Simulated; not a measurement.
# Se2Na2Pd2, r2SCAN: a self-consistent calculation at fixed positions

Program: an electronic-structure code (development build), plane waves with its own PAW datasets. The cell is a known structure type with other elements put in, at an estimated volume. It was generated, and needn't be a real material.

## Input

Lengths are in Å, energies in eV and positions fractional. Keys for the starting density, mixing and convergence are left out.

```yaml
crystal:
  lattice:
    - [4.139745, 0.0, 0.0]
    - [0.0, 4.139745, 0.0]
    - [0.0, 0.0, 6.886113]
  atoms:
    - { symbol: Se, position: [0.25, 0.25, 0.723] }
    - { symbol: Se, position: [0.75, 0.75, 0.277] }
    - { symbol: Na, position: [0.25, 0.25, 0.151] }
    - { symbol: Na, position: [0.75, 0.75, 0.849] }
    - { symbol: Pd, position: [0.75, 0.25, 0.5] }
    - { symbol: Pd, position: [0.25, 0.75, 0.5] }
kpoints:
  mp_grid: { grid: [4, 4, 3], shift: [0.0, 0.0, 0.0] }
magnetization:
  spin_polarized: false
scf:
  occupations: { method: tetrahedron }
  lower_state_search: "off"
hamiltonian:
  pseudopotentials: { kind: paw }
  xc: r2scan
total_charge: -2
basis:
  ecutwfc: 500
```

## Result

- Free energy: -27887.3330 eV per cell, -4647.8888 eV per atom (its zero depends on the PAW datasets)
- Valence electrons: 88
- k-points at the start of the run: 12
- Spin: not polarised

Electrons near each atom are the smooth valence density's integral over a sphere (radii in Å: Se 1.40, Na 1.40, Pd 1.40). The spheres may overlap, only waves up to 11 Å⁻¹ are summed, and the values aren't ionic charges.

| Atom | Electrons |
|---|---|
| Se 1 | 15.40 |
| Se 2 | 15.40 |
| Na 3 | 8.40 |
| Na 4 | 8.40 |
| Pd 5 | 17.69 |
| Pd 6 | 17.69 |

Long-wave Fourier components of the smooth valence density, as its integral over the cell times exp(-iG·r), in electrons:

| h k l | d, Å | Re | Im |
|---|---|---|---|
| 0 0 1 | 6.886 | -28.4 | 0.00 |
| 0 1 1 | 3.548 | 12.3 | 0.00 |
| 0 1 -1 | 3.548 | -12.3 | 0.00 |
| 1 0 1 | 3.548 | 12.3 | 0.00 |
| 1 0 -1 | 3.548 | -12.3 | 0.00 |
| 0 0 2 | 3.443 | -1.14 | 0.00 |
| 1 1 0 | 2.927 | -11.5 | 0.00 |
| 1 -1 0 | 2.927 | 11.5 | 0.00 |
| 1 1 1 | 2.694 | -25.5 | 0.00 |
| 1 1 -1 | 2.694 | -25.5 | 0.00 |
| 1 -1 1 | 2.694 | 25.5 | 0.00 |
| 1 -1 -1 | 2.694 | 25.5 | 0.00 |
| 0 1 2 | 2.647 | -18.3 | 0.00 |
| 0 1 -2 | 2.647 | 18.3 | 0.00 |

This state isn't known to be the ground state.
